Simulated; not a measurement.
# Li3LuBi2, PBE: a self-consistent calculation at fixed positions

Program: an electronic-structure code (development build), plane waves with its own PAW datasets. The cell is a known structure type with other elements put in, then strained and with its atoms displaced. It was generated, and needn't be a real material.

## Input

Lengths are in Å, energies in eV and positions fractional. Keys for the starting density, mixing and convergence are left out.

```yaml
crystal:
  lattice:
    - [4.437062, 0.011757, -0.011376]
    - [-2.20835, 3.836333, -0.02783]
    - [-0.018049, -0.061405, 7.152815]
  atoms:
    - { symbol: Li, position: [0.333382, 0.696065, 0.625799] }
    - { symbol: Li, position: [0.712512, 0.370154, 0.360083] }
    - { symbol: Li, position: [0.017091, 0.032519, 0.517168] }
    - { symbol: Lu, position: [0.935271, 0.92343, 0.052334] }
    - { symbol: Bi, position: [0.293974, 0.676141, 0.253362] }
    - { symbol: Bi, position: [0.658277, 0.288616, 0.760321] }
kpoints:
  mp_grid: { grid: [5, 5, 3], shift: [0.5, 0.0, 0.0] }
magnetization:
  spin_polarized: false
scf:
  occupations: { method: fermi_dirac }
  lower_state_search: "off"
hamiltonian:
  pseudopotentials: { kind: paw }
  xc: pbe
basis:
  ecutwfc: 420
```

## Result

- Free energy: -40142.0140 eV per cell, -6690.3357 eV per atom (its zero depends on the PAW datasets)
- Energy extrapolated to zero smearing: -40142.0051 eV per cell
- Valence electrons: 64
- k-points at the start of the run: 38
- Spin: not polarised

Electrons near each atom are the smooth valence density's integral over a sphere (radii in Å: Li 1.40, Lu 1.40, Bi 1.40). The spheres may overlap, only waves up to 11 Å⁻¹ are summed, and the values aren't ionic charges.

| Atom | Electrons |
|---|---|
| Li 1 | 3.01 |
| Li 2 | 3.07 |
| Li 3 | 2.68 |
| Lu 4 | 22.88 |
| Bi 5 | 13.23 |
| Bi 6 | 13.04 |

Long-wave Fourier components of the smooth valence density, as its integral over the cell times exp(-iG·r), in electrons:

| h k l | d, Å | Re | Im |
|---|---|---|---|
| 0 0 1 | 7.152 | 16.1 | -7.24 |
| 1 0 0 | 3.851 | 10.2 | 6.45 |
| 0 1 0 | 3.842 | 10.2 | 8.26 |
| 1 -1 0 | 3.834 | 4.64 | -1.97 |
| 0 0 2 | 3.576 | -2.39 | -10.3 |
| 1 0 -1 | 3.409 | 25.9 | 15.8 |
| 0 1 -1 | 3.409 | -2.42 | 9.92 |
| 1 -1 1 | 3.385 | 26.4 | -7.27 |
| 1 -1 -1 | 3.373 | 6.91 | 3.21 |
| 1 0 1 | 3.373 | 3.65 | -0.29 |
| 0 1 1 | 3.360 | 31.6 | 4.73 |
| 0 1 -2 | 2.640 | 9.66 | 16.0 |
| 1 0 -2 | 2.638 | 18.5 | 14.7 |
| 1 -1 2 | 2.621 | 26.2 | -10.7 |

This state isn't known to be the ground state.
